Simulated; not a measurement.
# OsYBa2O6, r2SCAN +U with spin-orbit coupling: a self-consistent calculation at fixed positions

Program: an electronic-structure code (development build), plane waves with its own PAW datasets. The cell is a known structure type with other elements put in, at an estimated volume. It was generated, and needn't be a real material.

## Input

Lengths are in Å, energies in eV and positions fractional. Keys for the starting density, mixing and convergence are left out.

```yaml
crystal:
  lattice:
    - [0.0, 4.14656448, 4.14656448]
    - [4.14656448, 0.0, 4.14656448]
    - [4.14656448, 4.14656448, 0.0]
  atoms:
    - { symbol: Os, position: [0.0, 0.0, 0.0] }
    - { symbol: "Y", position: [0.5, 0.5, 0.5] }
    - { symbol: Ba, position: [0.25, 0.25, 0.25] }
    - { symbol: Ba, position: [0.75, 0.75, 0.75] }
    - { symbol: O, position: [0.768897302, 0.231102698, 0.231102698] }
    - { symbol: O, position: [0.231102698, 0.768897302, 0.768897302] }
    - { symbol: O, position: [0.231102698, 0.768897302, 0.231102698] }
    - { symbol: O, position: [0.768897302, 0.231102698, 0.768897302] }
    - { symbol: O, position: [0.231102698, 0.231102698, 0.768897302] }
    - { symbol: O, position: [0.768897302, 0.768897302, 0.231102698] }
kpoints:
  mp_grid: { grid: [4, 4, 4], shift: [0.0, 0.0, 0.0] }
magnetization:
  noncollinear: true
  spin_orbit: true
scf:
  occupations: { method: fermi_dirac, width: 0.0214 }
hamiltonian:
  pseudopotentials: { kind: paw_fr }
  xc: r2scan
  hubbard:
    projectors: all-electron-ortho-atomic
    sites: [{ species: Os, l: d, u_eff: 3.62 }]
basis:
  ecutwfc: 500
```

## Result

- Free energy: -30549.2235 eV per cell, -3054.9223 eV per atom (its zero depends on the PAW datasets)
- Energy extrapolated to zero smearing: -30549.2198 eV per cell
- Valence electrons: 83
- k-points at the start of the run: 8
- Spin: spinor wavefunctions, with every site's spin moment under 0.01 μB

Electrons near each atom are the smooth valence density's integral over a sphere (radii in Å: Os 1.40, Y 1.40, Ba 1.40, O 0.95). The spheres may overlap, only waves up to 11 Å⁻¹ are summed, and the values aren't ionic charges.

| Atom | Electrons |
|---|---|
| Os 1 | 15.94 |
| Y 2 | 9.17 |
| Ba 3 | 7.37 |
| Ba 4 | 7.37 |
| O 5 | 5.78 |
| O 6 | 5.78 |
| O 7 | 5.78 |
| O 8 | 5.78 |
| O 9 | 5.78 |
| O 10 | 5.78 |

Eigenvalues of the Hubbard occupation matrices (spin and orbital together):

- Os 1 5d: 0.36 0.36 0.42 0.42 0.42 0.42 0.86 0.86 0.86 0.86

Long-wave Fourier components of the smooth valence density, as its integral over the cell times exp(-iG·r), in electrons:

| h k l | d, Å | Re | Im |
|---|---|---|---|
| 0 0 1 | 4.788 | 8.37 | 0.00 |
| 0 1 0 | 4.788 | 8.37 | 0.00 |
| 1 0 0 | 4.788 | 8.37 | 0.00 |
| 1 1 1 | 4.788 | 8.37 | 0.00 |
| 0 1 1 | 4.147 | 18.5 | 0.00 |
| 1 0 1 | 4.147 | 18.5 | 0.00 |
| 1 1 0 | 4.147 | 18.5 | 0.00 |
| 0 1 -1 | 2.932 | 11.9 | 0.00 |
| 1 0 -1 | 2.932 | 11.9 | 0.00 |
| 1 1 2 | 2.932 | 11.9 | 0.00 |
| 1 2 1 | 2.932 | 11.9 | 0.00 |
| 1 -1 0 | 2.932 | 11.9 | 0.00 |
| 2 1 1 | 2.932 | 11.9 | 0.00 |
| 0 1 2 | 2.501 | 2.15 | 0.00 |

A later search on this cell and these settings reached a state 102 meV per atom lower, so the state above isn't the ground state.
